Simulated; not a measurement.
# NS2Cl6Sb, r2SCAN: a self-consistent calculation at fixed positions

Program: an electronic-structure code (development build), plane waves with its own PAW datasets. The cell is strained, with displaced atoms. It was generated, and needn't be a real material.

## Input

Lengths are in Å, energies in eV and positions fractional. Keys for the starting density, mixing and convergence are left out.

```yaml
crystal:
  lattice:
    - [0.062414, -0.10544, 7.295162]
    - [4.634499, -3.991854, 3.748103]
    - [4.656343, 4.090088, -3.66601]
  atoms:
    - { symbol: "N", position: [0.026018, 0.502807, 0.513642] }
    - { symbol: S, position: [0.161868, 0.305049, 0.660109] }
    - { symbol: S, position: [0.813104, 0.67769, 0.29477] }
    - { symbol: Cl, position: [0.281048, 0.723677, 0.294069] }
    - { symbol: Cl, position: [0.67637, 0.302399, 0.690913] }
    - { symbol: Sb, position: [0.999008, 0.996204, 0.018897] }
    - { symbol: Cl, position: [0.236279, 0.189326, 0.175648] }
    - { symbol: Cl, position: [0.25575, 0.814066, 0.795514] }
    - { symbol: Cl, position: [0.756434, 0.18999, 0.180339] }
    - { symbol: Cl, position: [0.741942, 0.836259, 0.780594] }
kpoints:
  mp_grid: { grid: [4, 3, 3], shift: [0.0, 0.0, 0.0] }
magnetization:
  spin_polarized: false
scf:
  occupations: { method: fermi_dirac }
  lower_state_search: "off"
hamiltonian:
  pseudopotentials: { kind: paw }
  xc: r2scan
basis:
  ecutwfc: 500
```

## Result

- Free energy: -15199.9458 eV per cell, -1519.9946 eV per atom (its zero depends on the PAW datasets)
- Energy extrapolated to zero smearing: -15199.9453 eV per cell
- Valence electrons: 74
- k-points at the start of the run: 19
- Spin: not polarised

Electrons near each atom are the smooth valence density's integral over a sphere (radii in Å: N 1.02, S 1.32, Cl 1.28, Sb 1.40). The spheres may overlap, only waves up to 11 Å⁻¹ are summed, and the values aren't ionic charges.

| Atom | Electrons |
|---|---|
| N 1 | 5.40 |
| S 2 | 6.06 |
| S 3 | 5.55 |
| Cl 4 | 6.31 |
| Cl 5 | 6.15 |
| Sb 6 | 13.11 |
| Cl 7 | 6.16 |
| Cl 8 | 6.11 |
| Cl 9 | 6.24 |
| Cl 10 | 6.17 |

Long-wave Fourier components of the smooth valence density, as its integral over the cell times exp(-iG·r), in electrons:

| h k l | d, Å | Re | Im |
|---|---|---|---|
| 0 0 1 | 6.115 | 8.49 | -0.88 |
| 0 1 0 | 5.986 | 11.3 | -0.03 |
| 1 1 0 | 5.786 | 11.0 | 0.13 |
| 1 0 -1 | 5.686 | 10.5 | 3.91 |
| 1 1 -1 | 5.462 | 18.0 | 0.84 |
| 1 0 0 | 5.303 | 16.9 | -0.67 |
| 0 1 1 | 4.644 | 18.5 | -1.20 |
| 0 1 -1 | 3.986 | 19.9 | 0.39 |
| 2 1 -1 | 3.646 | 10.9 | 4.37 |
| 1 1 1 | 3.542 | 12.4 | -1.91 |
| 1 0 -2 | 3.540 | 12.1 | 1.87 |
| 1 2 0 | 3.536 | 13.0 | 0.54 |
| 1 -1 -1 | 3.447 | 13.8 | 0.81 |
| 1 1 -2 | 3.321 | 2.79 | 1.65 |

This state isn't known to be the ground state.
